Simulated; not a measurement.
# Ir6Hf2B8, PBE: a self-consistent calculation at fixed positions

Program: an electronic-structure code (development build), plane waves with its own PAW datasets. The cell is disordered. It was generated, and needn't be a real material.

## Input

Lengths are in Å, energies in eV and positions fractional. Keys for the starting density, mixing and convergence are left out.

```yaml
crystal:
  lattice:
    - [5.224271, -0.228396, -0.474146]
    - [0.873178, 5.600628, 0.400521]
    - [1.009132, 0.42326, 6.15713]
  atoms:
    - { symbol: Ir, position: [0.736085, 0.783947, 0.66506] }
    - { symbol: Ir, position: [0.780512, 0.111931, 0.352414] }
    - { symbol: Ir, position: [0.156289, 0.136861, 0.036879] }
    - { symbol: Ir, position: [0.306379, 0.158452, 0.40257] }
    - { symbol: Ir, position: [0.27384, 0.553698, 0.931287] }
    - { symbol: Ir, position: [0.720728, 0.946668, 0.013523] }
    - { symbol: Hf, position: [0.587346, 0.561259, 0.294546] }
    - { symbol: Hf, position: [0.0733, 0.723787, 0.292889] }
    - { symbol: B, position: [0.694819, 0.324829, 0.021903] }
    - { symbol: B, position: [0.357176, 0.765977, 0.558132] }
    - { symbol: B, position: [0.279594, 0.92214, 0.787796] }
    - { symbol: B, position: [0.96223, 0.363006, 0.498605] }
    - { symbol: B, position: [0.609622, 0.436342, 0.671077] }
    - { symbol: B, position: [0.904735, 0.294921, 0.7866] }
    - { symbol: B, position: [0.004032, 0.050998, 0.63635] }
    - { symbol: B, position: [0.465777, 0.170059, 0.792483] }
kpoints:
  mp_grid: { grid: [4, 3, 3], shift: [0.0, 0.5, 0.5] }
magnetization:
  spin_polarized: false
scf:
  occupations: { method: fermi_dirac }
  lower_state_search: "off"
hamiltonian:
  pseudopotentials: { kind: paw }
  xc: pbe
basis:
  ecutwfc: 420
```

## Result

- Free energy: -104294.7790 eV per cell, -6518.4237 eV per atom (its zero depends on the PAW datasets)
- Energy extrapolated to zero smearing: -104294.6356 eV per cell
- Valence electrons: 178
- k-points at the start of the run: 19
- Spin: not polarised

Electrons near each atom are the smooth valence density's integral over a sphere (radii in Å: Ir 1.40, Hf 1.40, B 1.15). The spheres may overlap, only waves up to 11 Å⁻¹ are summed, and the values aren't ionic charges.

| Atom | Electrons |
|---|---|
| Ir 1 | 16.40 |
| Ir 2 | 16.73 |
| Ir 3 | 16.54 |
| Ir 4 | 16.38 |
| Ir 5 | 16.12 |
| Ir 6 | 16.48 |
| Hf 7 | 24.51 |
| Hf 8 | 24.49 |
| B 9 | 3.00 |
| B 10 | 3.08 |
| B 11 | 3.30 |
| B 12 | 3.31 |
| B 13 | 3.14 |
| B 14 | 3.31 |
| B 15 | 3.43 |
| B 16 | 3.14 |

Long-wave Fourier components of the smooth valence density, as its integral over the cell times exp(-iG·r), in electrons:

| h k l | d, Å | Re | Im |
|---|---|---|---|
| 0 0 1 | 6.163 | -1.92 | -39.2 |
| 0 1 0 | 5.583 | 6.59 | 15.8 |
| 1 0 0 | 5.215 | 0.46 | 5.41 |
| 0 1 1 | 4.500 | 5.91 | 2.89 |
| 1 0 1 | 4.090 | 1.87 | -16.1 |
| 1 1 0 | 4.004 | 5.62 | 12.8 |
| 1 0 -1 | 3.881 | 4.44 | -7.46 |
| 0 1 -1 | 3.852 | -0.28 | -9.91 |
| 1 -1 0 | 3.644 | 26.9 | 4.70 |
| 1 1 1 | 3.618 | 3.83 | -13.4 |
| 1 -1 -1 | 3.229 | 19.3 | 22.5 |
| 1 1 -1 | 3.146 | -2.33 | 25.9 |
| 0 0 2 | 3.082 | -9.47 | 28.5 |
| 1 -1 1 | 3.052 | -18.3 | 17.4 |

This state isn't known to be the ground state.
